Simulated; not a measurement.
# Pd2SiDy, a composed functional: a self-consistent calculation at fixed positions

Program: an electronic-structure code (development build), plane waves with its own PAW datasets. The cell is a known structure type with other elements put in, at an estimated volume. It was generated, and needn't be a real material.

## Input

Lengths are in Å, energies in eV and positions fractional. Keys for the starting density, mixing and convergence are left out.

```yaml
crystal:
  lattice:
    - [0.0, 3.177561, 3.177561]
    - [3.177561, 0.0, 3.177561]
    - [3.177561, 3.177561, 0.0]
  atoms:
    - { symbol: Pd, position: [0.25, 0.25, 0.25] }
    - { symbol: Pd, position: [0.75, 0.75, 0.75] }
    - { symbol: Si, position: [0.5, 0.5, 0.5] }
    - { symbol: Dy, position: [0.0, 0.0, 0.0] }
kpoints:
  mp_grid: { grid: [3, 3, 3], shift: [0, 0, 0] }
magnetization:
  spin_polarized: false
scf:
  occupations: { method: fermi_dirac }
hamiltonian:
  pseudopotentials: { kind: paw }
  xc: { preset: r2scan0, exx: 0.338 }
basis:
  ecutwfc: 500
```

## Result

The hybrid ran on the mesh above. Its free energy and density were then corrected to a 5×5×5 mesh, by adding the change that an r2SCAN run showed between the two meshes.

- Free energy: -25216.0960 eV per cell, -6304.0240 eV per atom (its zero depends on the PAW datasets)
- Valence electrons: 60
- Spin: not polarised

Electrons near each atom are the smooth valence density's integral over a sphere (radii in Å: Pd 1.40, Si 1.40, Dy 1.40). The spheres may overlap, only waves up to 11 Å⁻¹ are summed, and the values aren't ionic charges.

| Atom | Electrons |
|---|---|
| Pd 1 | 17.54 |
| Pd 2 | 17.54 |
| Si 3 | 3.24 |
| Dy 4 | 18.27 |

Long-wave Fourier components of the smooth valence density, as the integral over the cell of the density times exp(-iG·r), in electrons:

| h k l | d, Å | Re | Im |
|---|---|---|---|
| 0 0 1 | 3.669 | 12.8 | 0.00 |
| 0 1 0 | 3.669 | 12.8 | 0.00 |
| 1 0 0 | 3.669 | 12.8 | 0.00 |
| 1 1 1 | 3.669 | 12.8 | 0.00 |
| 0 1 1 | 3.178 | -10.0 | 0.00 |
| 1 0 1 | 3.178 | -10.0 | 0.00 |
| 1 1 0 | 3.178 | -9.96 | 0.00 |
| 0 1 -1 | 2.247 | 27.7 | 0.00 |
| 1 0 -1 | 2.247 | 27.7 | 0.00 |
| 1 1 2 | 2.247 | 27.6 | 0.00 |
| 1 2 1 | 2.247 | 27.7 | 0.00 |
| 1 -1 0 | 2.247 | 27.6 | 0.00 |
| 2 1 1 | 2.247 | 27.7 | 0.00 |
| 0 1 2 | 1.916 | 8.40 | 0.00 |

This state isn't known to be the ground state. Spin polarisation was switched off, and a magnetic state may lie much lower.
